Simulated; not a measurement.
# La2F6, PBE: a self-consistent calculation at fixed positions

Program: an electronic-structure code (development build), plane waves with its own PAW datasets. The cell is strained, with displaced atoms. It was generated, and needn't be a real material.

## Input

Lengths are in Å, energies in eV and positions fractional. Keys for the starting density, mixing and convergence are left out.

```yaml
crystal:
  lattice:
    - [2.093094, 3.555673, 0.01245]
    - [-2.111846, 3.566499, 0.047819]
    - [-0.062705, 0.061691, 7.533854]
  atoms:
    - { symbol: La, position: [0.340423, 0.324508, 0.246446] }
    - { symbol: La, position: [0.664301, 0.666037, 0.75412] }
    - { symbol: F, position: [0.002293, 0.989717, 0.252706] }
    - { symbol: F, position: [0.014042, 0.998408, 0.746314] }
    - { symbol: F, position: [0.329375, 0.338049, 0.570894] }
    - { symbol: F, position: [0.66217, 0.665573, 0.07385] }
    - { symbol: F, position: [0.333238, 0.336941, 0.92324] }
    - { symbol: F, position: [0.665785, 0.664472, 0.430341] }
kpoints:
  mp_grid: { grid: [5, 5, 3], shift: [0.5, 0.0, 0.0] }
magnetization:
  spin_polarized: true
scf:
  occupations: { method: gaussian, width: 0.1048 }
hamiltonian:
  pseudopotentials: { kind: paw }
  xc: pbe
basis:
  ecutwfc: 420
```

## Result

- Free energy: -17366.5775 eV per cell, -2170.8222 eV per atom (its zero depends on the PAW datasets)
- Energy extrapolated to zero smearing: -17366.5775 eV per cell
- Valence electrons: 64
- k-points at the start of the run: 38
- Spin: collinear, with every site's spin moment under 0.01 μB

Electrons near each atom are the smooth valence density's integral over a sphere (radii in Å: La 1.40, F 0.96). The spheres may overlap, only waves up to 11 Å⁻¹ are summed, and the values aren't ionic charges.

| Atom | Electrons |
|---|---|
| La 1 | 8.07 |
| La 2 | 8.08 |
| F 3 | 6.75 |
| F 4 | 6.75 |
| F 5 | 6.71 |
| F 6 | 6.72 |
| F 7 | 6.72 |
| F 8 | 6.71 |

Long-wave Fourier components of the smooth valence density, as its integral over the cell times exp(-iG·r), in electrons:

| h k l | d, Å | Re | Im |
|---|---|---|---|
| 0 0 1 | 7.532 | -0.07 | 0.17 |
| 0 0 2 | 3.766 | -8.18 | 0.04 |
| 0 1 0 | 3.628 | -5.45 | 0.40 |
| 1 0 0 | 3.613 | -5.60 | -0.72 |
| 1 1 0 | 3.561 | -4.75 | -0.33 |
| 0 1 1 | 3.299 | 0.73 | -0.34 |
| 1 0 -1 | 3.265 | -1.92 | -0.10 |
| 1 0 1 | 3.250 | 1.00 | 0.21 |
| 0 1 -1 | 3.240 | -1.24 | 0.39 |
| 1 1 1 | 3.240 | -0.40 | -0.05 |
| 1 1 -1 | 3.199 | 0.28 | -0.01 |
| 0 1 2 | 2.643 | -13.6 | -0.17 |
| 1 0 -2 | 2.615 | -13.0 | 0.66 |
| 1 1 2 | 2.609 | -13.2 | -0.13 |

This state isn't known to be the ground state.
